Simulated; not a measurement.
# Au2Rb2Se2, r2SCAN: a self-consistent calculation at fixed positions

Program: an electronic-structure code (development build), plane waves with its own PAW datasets. The cell is a known structure type with other elements put in, at an estimated volume, with no exact symmetry. It was generated, and needn't be a real material.

## Input

Lengths are in Å, energies in eV and positions fractional. Keys for the starting density, mixing and convergence are left out.

```yaml
crystal:
  lattice:
    - [3.55474269, 4.08163001, 0.00064295]
    - [3.4860453, -4.02571281, 0.05408222]
    - [-0.05441833, 0.04325407, -6.88026528]
  atoms:
    - { symbol: Au, position: [0.004825, 0.99363, 0.993938] }
    - { symbol: Au, position: [0.980443, 0.001604, 0.494967] }
    - { symbol: Rb, position: [0.354072, 0.628878, 0.752953] }
    - { symbol: Rb, position: [0.629842, 0.368924, 0.234476] }
    - { symbol: Se, position: [0.815864, 0.208659, 0.757945] }
    - { symbol: Se, position: [0.19742, 0.797093, 0.236181] }
kpoints:
  mp_grid: { grid: [4, 4, 3], shift: [0.5, 0.5, 0.0] }
magnetization:
  spin_polarized: false
scf:
  occupations: { method: fermi_dirac, width: 0.1443 }
  lower_state_search: "off"
hamiltonian:
  pseudopotentials: { kind: paw }
  xc: r2scan
basis:
  ecutwfc: 500
```

## Result

- Free energy: -43844.1137 eV per cell, -7307.3523 eV per atom (its zero depends on the PAW datasets)
- Energy extrapolated to zero smearing: -43844.1136 eV per cell
- Valence electrons: 88
- k-points at the start of the run: 24
- Spin: not polarised

Electrons near each atom are the smooth valence density's integral over a sphere (radii in Å: Au 1.40, Rb 1.40, Se 1.40). The spheres may overlap, only waves up to 11 Å⁻¹ are summed, and the values aren't ionic charges.

| Atom | Electrons |
|---|---|
| Au 1 | 18.07 |
| Au 2 | 17.95 |
| Rb 3 | 7.46 |
| Rb 4 | 7.45 |
| Se 5 | 15.34 |
| Se 6 | 15.27 |

Long-wave Fourier components of the smooth valence density, as the integral over the cell of the density times exp(-iG·r), in electrons:

| h k l | d, Å | Re | Im |
|---|---|---|---|
| 0 0 1 | 6.879 | 2.89 | 0.17 |
| 1 0 0 | 5.359 | 33.8 | 0.62 |
| 0 1 0 | 5.272 | 30.8 | 0.28 |
| 1 0 -1 | 4.235 | 15.6 | -3.96 |
| 0 1 -1 | 4.226 | -16.5 | 1.28 |
| 1 0 1 | 4.221 | -15.0 | -0.86 |
| 0 1 1 | 4.144 | 16.5 | 0.43 |
| 1 -1 0 | 4.053 | 6.89 | 1.33 |
| 1 1 0 | 3.520 | 59.8 | 0.78 |
| 1 -1 1 | 3.512 | -25.4 | -3.34 |
| 1 -1 -1 | 3.472 | 22.6 | -3.29 |
| 0 0 2 | 3.440 | -7.18 | 0.20 |
| 1 1 -1 | 3.154 | 0.41 | -1.27 |
| 1 1 1 | 3.113 | 3.77 | -1.29 |

This state isn't known to be the ground state.
